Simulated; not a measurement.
# F8Pt2, a composed functional: a self-consistent calculation at fixed positions

Program: an electronic-structure code (development build), plane waves with its own PAW datasets. The cell is a known structure type with other elements put in, then strained and with its atoms displaced. It was generated, and needn't be a real material.

## Input

Lengths are in Å, energies in eV and positions fractional. Keys for the starting density, mixing and convergence are left out.

```yaml
crystal:
  lattice:
    - [-4.9833, 0.030975, 0.124214]
    - [0.031116, -4.81692, -0.063077]
    - [-0.126054, 2.464318, 4.443932]
  atoms:
    - { symbol: F, position: [0.844442, 0.824619, 0.270676] }
    - { symbol: F, position: [0.197611, 0.442503, 0.241444] }
    - { symbol: F, position: [0.667546, 0.294906, 0.228247] }
    - { symbol: F, position: [0.332978, 0.97404, 0.252738] }
    - { symbol: Pt, position: [0.96705, 0.012463, 0.021312] }
    - { symbol: Pt, position: [0.491117, 0.480244, 0.989911] }
    - { symbol: F, position: [0.663856, 0.725882, 0.749007] }
    - { symbol: F, position: [0.340377, 0.061641, 0.741993] }
    - { symbol: F, position: [0.840653, 0.202118, 0.746516] }
    - { symbol: F, position: [0.181083, 0.539728, 0.753007] }
kpoints:
  mp_grid: { grid: [4, 4, 4], shift: [0.5, 0.0, 0.5] }
magnetization:
  spin_polarized: false
scf:
  occupations: { method: fermi_dirac }
  lower_state_search: "off"
hamiltonian:
  pseudopotentials: { kind: paw }
  xc: { exchange: r2scan, correlation: pbesol }
basis:
  ecutwfc: 500
```

## Result

- Free energy: -31575.9386 eV per cell, -3157.5939 eV per atom (its zero depends on the PAW datasets)
- Energy extrapolated to zero smearing: -31575.8733 eV per cell
- Valence electrons: 92
- k-points at the start of the run: 32
- Spin: not polarised

Electrons near each atom are the smooth valence density's integral over a sphere (radii in Å: F 0.96, Pt 1.40). The spheres may overlap, only waves up to 11 Å⁻¹ are summed, and the values aren't ionic charges.

| Atom | Electrons |
|---|---|
| F 1 | 6.69 |
| F 2 | 6.71 |
| F 3 | 6.75 |
| F 4 | 6.68 |
| Pt 5 | 16.85 |
| Pt 6 | 16.87 |
| F 7 | 6.66 |
| F 8 | 6.71 |
| F 9 | 6.71 |
| F 10 | 6.65 |

Long-wave Fourier components of the smooth valence density, as the integral over the cell of the density times exp(-iG·r), in electrons:

| h k l | d, Å | Re | Im |
|---|---|---|---|
| 1 0 0 | 4.978 | -1.58 | 1.02 |
| 0 0 1 | 4.407 | 26.9 | -0.81 |
| 0 1 -1 | 4.272 | -0.58 | -0.64 |
| 0 1 0 | 4.182 | 2.22 | -4.84 |
| 1 0 1 | 3.384 | -0.99 | -0.55 |
| 1 -1 1 | 3.299 | 12.6 | 0.57 |
| 1 1 0 | 3.223 | 14.7 | 5.89 |
| 1 0 -1 | 3.221 | -0.59 | 3.61 |
| 1 1 -1 | 3.188 | 14.8 | 6.01 |
| 1 -1 0 | 3.181 | 16.9 | 4.13 |
| 0 1 -2 | 2.537 | 1.17 | 2.45 |
| 2 0 0 | 2.489 | -3.26 | 7.05 |
| 0 1 1 | 2.480 | -1.87 | -5.20 |
| 0 2 -1 | 2.408 | -3.83 | 3.81 |

This state isn't known to be the ground state.
